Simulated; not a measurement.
# V2F4, PBE +U: a self-consistent calculation at fixed positions

Program: an electronic-structure code (development build), plane waves with its own PAW datasets. The cell is a known structure type with other elements put in, at an estimated volume. It was generated, and needn't be a real material.

## Input

Lengths are in Å, energies in eV and positions fractional. Keys for the starting density, mixing and convergence are left out.

```yaml
crystal:
  lattice:
    - [4.89992523, 0.0, 0.0]
    - [0.0, 4.89992523, 0.0]
    - [0.0, 0.0, 3.22097407]
  atoms:
    - { symbol: V, position: [0.0, 0.0, 0.0], spin: 3.0 }
    - { symbol: V, position: [0.5, 0.5, 0.5], spin: -3.0 }
    - { symbol: F, position: [0.304, 0.304, 0.0] }
    - { symbol: F, position: [0.696, 0.696, 0.0] }
    - { symbol: F, position: [0.804, 0.196, 0.5] }
    - { symbol: F, position: [0.196, 0.804, 0.5] }
kpoints:
  mp_grid: { grid: [4, 4, 6], shift: [0.5, 0.5, 0.0] }
magnetization:
  spin_polarized: true
scf:
  occupations: { method: fermi_dirac, width: 0.0324 }
hamiltonian:
  pseudopotentials: { kind: paw }
  xc: pbe
  hubbard:
    projectors: all-electron-ortho-atomic
    sites: [{ species: V, l: d, u_eff: 4.01 }]
basis:
  ecutwfc: 420
```

## Result

- Free energy: -9059.9447 eV per cell, -1509.9908 eV per atom (its zero depends on the PAW datasets)
- Energy extrapolated to zero smearing: -9059.9447 eV per cell
- Valence electrons: 54
- k-points at the start of the run: 24
- Spin: collinear
- Total spin moment of the cell: about 0.0 μB

Electrons near each atom are the smooth valence density's integral over a sphere (radii in Å: V 1.40, F 0.96). The spheres may overlap, only waves up to 11 Å⁻¹ are summed, and the values aren't ionic charges. The spin moments are the program's own, from other spheres that don't overlap.

| Atom | Electrons | Spin moment, μB |
|---|---|---|
| V 1 | 12.11 | 2.29 |
| V 2 | 12.11 | -2.29 |
| F 3 | 6.76 | -0.01 |
| F 4 | 6.76 | -0.01 |
| F 5 | 6.76 | 0.01 |
| F 6 | 6.76 | 0.01 |

Long-wave Fourier components of the smooth valence density, as its integral over the cell times exp(-iG·r), in electrons:

| h k l | d, Å | Re | Im |
|---|---|---|---|
| 1 1 0 | 3.465 | 20.7 | 0.00 |
| 1 -1 0 | 3.465 | 20.7 | 0.00 |
| 0 1 1 | 2.692 | 8.63 | 0.00 |
| 0 1 -1 | 2.692 | 8.63 | 0.00 |
| 1 0 1 | 2.692 | 8.63 | 0.00 |
| 1 0 -1 | 2.692 | 8.63 | 0.00 |
| 0 2 0 | 2.450 | -0.60 | 0.00 |
| 2 0 0 | 2.450 | -0.60 | 0.00 |
| 1 1 1 | 2.359 | -16.7 | 0.00 |
| 1 1 -1 | 2.359 | -16.7 | 0.00 |
| 1 -1 1 | 2.359 | 16.7 | 0.00 |
| 1 -1 -1 | 2.359 | 16.7 | 0.00 |
| 1 2 0 | 2.191 | 10.4 | 0.00 |
| 1 -2 0 | 2.191 | -10.4 | 0.00 |

This state isn't known to be the ground state.
